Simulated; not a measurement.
# C4F4H4Ge4P, PBE: a self-consistent calculation at fixed positions

Program: an electronic-structure code (development build), plane waves with its own PAW datasets. The cell is a crystal's, with a point defect. It was generated, and needn't be a real material.

## Input

Lengths are in Å, energies in eV and positions fractional. Keys for the starting density, mixing and convergence are left out.

```yaml
crystal:
  lattice:
    - [4.700697, 0.096263, 0.011721]
    - [0.114825, 5.738775, -0.030341]
    - [0.016194, -0.035144, 6.813966]
  atoms:
    - { symbol: C, position: [0.506855, 0.100488, 0.11839] }
    - { symbol: C, position: [0.967634, 0.888746, 0.607354] }
    - { symbol: C, position: [0.029303, 0.416877, 0.869601] }
    - { symbol: C, position: [0.457048, 0.608631, 0.370143] }
    - { symbol: F, position: [0.415064, 0.118966, 0.625355] }
    - { symbol: F, position: [0.092226, 0.882673, 0.120865] }
    - { symbol: F, position: [0.920019, 0.379752, 0.381589] }
    - { symbol: F, position: [0.607899, 0.591744, 0.876056] }
    - { symbol: H, position: [0.345493, 0.994678, 0.143817] }
    - { symbol: H, position: [0.144043, 0.990083, 0.625632] }
    - { symbol: H, position: [0.863423, 0.48688, 0.849935] }
    - { symbol: H, position: [0.641081, 0.503429, 0.364416] }
    - { symbol: Ge, position: [0.247233, 0.502593, 0.624592] }
    - { symbol: Ge, position: [0.244337, 0.492484, 0.130185] }
    - { symbol: Ge, position: [0.762371, 0.989116, 0.403361] }
    - { symbol: Ge, position: [0.779631, 0.008423, 0.891007] }
    - { symbol: P, position: [0.70738, 0.649494, 0.605485] }
kpoints:
  mp_grid: { grid: [4, 3, 3], shift: [0.0, 0.5, 0.0] }
magnetization:
  spin_polarized: false
scf:
  occupations: { method: fermi_dirac }
  lower_state_search: "off"
hamiltonian:
  pseudopotentials: { kind: paw }
  xc: pbe
basis:
  ecutwfc: 420
```

## Result

- Free energy: -22216.8350 eV per cell, -1306.8726 eV per atom (its zero depends on the PAW datasets)
- Energy extrapolated to zero smearing: -22216.7691 eV per cell
- Valence electrons: 109
- k-points at the start of the run: 19
- Spin: not polarised

Electrons near each atom are the smooth valence density's integral over a sphere (radii in Å: C 1.06, F 0.96, H 0.66, Ge 1.40, P 1.39). The spheres may overlap, only waves up to 11 Å⁻¹ are summed, and the values aren't ionic charges.

| Atom | Electrons |
|---|---|
| C 1 | 3.81 |
| C 2 | 4.30 |
| C 3 | 4.08 |
| C 4 | 4.02 |
| F 5 | 6.67 |
| F 6 | 6.69 |
| F 7 | 6.68 |
| F 8 | 6.76 |
| H 9 | 1.04 |
| H 10 | 0.93 |
| H 11 | 1.30 |
| H 12 | 1.00 |
| Ge 13 | 13.03 |
| Ge 14 | 12.73 |
| Ge 15 | 13.09 |
| Ge 16 | 12.69 |
| P 17 | 5.31 |

Long-wave Fourier components of the smooth valence density, as its integral over the cell times exp(-iG·r), in electrons:

| h k l | d, Å | Re | Im |
|---|---|---|---|
| 0 0 1 | 6.814 | -4.36 | 3.05 |
| 0 1 0 | 5.735 | -3.08 | 2.40 |
| 1 0 0 | 4.698 | 3.34 | 2.40 |
| 0 1 -1 | 4.411 | 1.19 | 3.72 |
| 0 1 1 | 4.365 | 0.31 | 1.22 |
| 1 0 1 | 3.877 | -2.49 | -6.48 |
| 1 0 -1 | 3.858 | 4.87 | 2.04 |
| 1 1 0 | 3.709 | -0.09 | 30.7 |
| 1 -1 0 | 3.564 | 4.24 | 29.4 |
| 0 0 2 | 3.407 | 6.33 | -2.96 |
| 1 1 -1 | 3.261 | 5.15 | 5.28 |
| 1 1 1 | 3.254 | 5.88 | -5.31 |
| 1 -1 1 | 3.172 | 3.63 | 4.45 |
| 1 -1 -1 | 3.145 | 0.78 | -8.40 |

This state isn't known to be the ground state.
